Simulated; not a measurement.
# Sn2AuK6, PBE: a self-consistent calculation at fixed positions

Program: an electronic-structure code (development build), plane waves with its own PAW datasets. The cell is a known structure type with other elements put in, then strained and with its atoms displaced. It was generated, and needn't be a real material.

## Input

Lengths are in Å, energies in eV and positions fractional. Keys for the starting density, mixing and convergence are left out.

```yaml
crystal:
  lattice:
    - [-0.069932, 5.845055, -0.080155]
    - [6.010168, -2.986903, 0.229547]
    - [1.204091, 0.11837, -11.036395]
  atoms:
    - { symbol: Sn, position: [0.161128, 0.290692, 0.75023] }
    - { symbol: Sn, position: [0.855064, 0.703985, 0.239251] }
    - { symbol: Au, position: [0.96557, 0.996462, 0.999782] }
    - { symbol: K, position: [0.474161, 0.953439, 0.715831] }
    - { symbol: K, position: [0.520794, 0.06772, 0.266377] }
    - { symbol: K, position: [0.29873, 0.574876, 0.066289] }
    - { symbol: K, position: [0.697089, 0.403532, 0.939924] }
    - { symbol: K, position: [0.152125, 0.336417, 0.425453] }
    - { symbol: K, position: [0.830546, 0.660985, 0.602739] }
kpoints:
  mp_grid: { grid: [4, 3, 2], shift: [0.5, 0.0, 0.5] }
magnetization:
  spin_polarized: false
scf:
  occupations: { method: fermi_dirac, width: 0.0107 }
  lower_state_search: "off"
hamiltonian:
  pseudopotentials: { kind: paw }
  xc: pbe
basis:
  ecutwfc: 420
```

## Result

- Free energy: -34425.4221 eV per cell, -3825.0469 eV per atom (its zero depends on the PAW datasets)
- Energy extrapolated to zero smearing: -34425.4200 eV per cell
- Valence electrons: 101
- k-points at the start of the run: 12
- Spin: not polarised

Electrons near each atom are the smooth valence density's integral over a sphere (radii in Å: Sn 1.40, Au 1.40, K 1.40). The spheres may overlap, only waves up to 11 Å⁻¹ are summed, and the values aren't ionic charges.

| Atom | Electrons |
|---|---|
| Sn 1 | 12.13 |
| Sn 2 | 12.12 |
| Au 3 | 17.66 |
| K 4 | 7.83 |
| K 5 | 7.83 |
| K 6 | 7.84 |
| K 7 | 7.83 |
| K 8 | 7.82 |
| K 9 | 7.82 |

Long-wave Fourier components of the smooth valence density, as its integral over the cell times exp(-iG·r), in electrons:

| h k l | d, Å | Re | Im |
|---|---|---|---|
| 0 0 1 | 11.066 | 17.9 | 0.88 |
| 0 1 0 | 5.959 | 3.64 | -1.60 |
| 0 0 2 | 5.533 | -4.50 | -4.57 |
| 0 1 1 | 5.425 | 23.0 | 1.15 |
| 1 -1 0 | 5.299 | 20.2 | 1.50 |
| 1 0 0 | 5.195 | 18.2 | 2.93 |
| 0 1 -1 | 5.085 | -4.92 | 0.35 |
| 1 0 1 | 4.807 | 16.9 | 3.85 |
| 1 -1 -1 | 4.801 | 18.6 | 0.10 |
| 1 -1 1 | 4.757 | 1.59 | 3.30 |
| 1 0 -1 | 4.605 | -1.28 | 4.80 |
| 0 1 2 | 4.221 | 15.3 | -0.71 |
| 0 1 -2 | 3.907 | -17.3 | -1.25 |
| 1 0 2 | 3.897 | 15.7 | 3.11 |

This state isn't known to be the ground state.
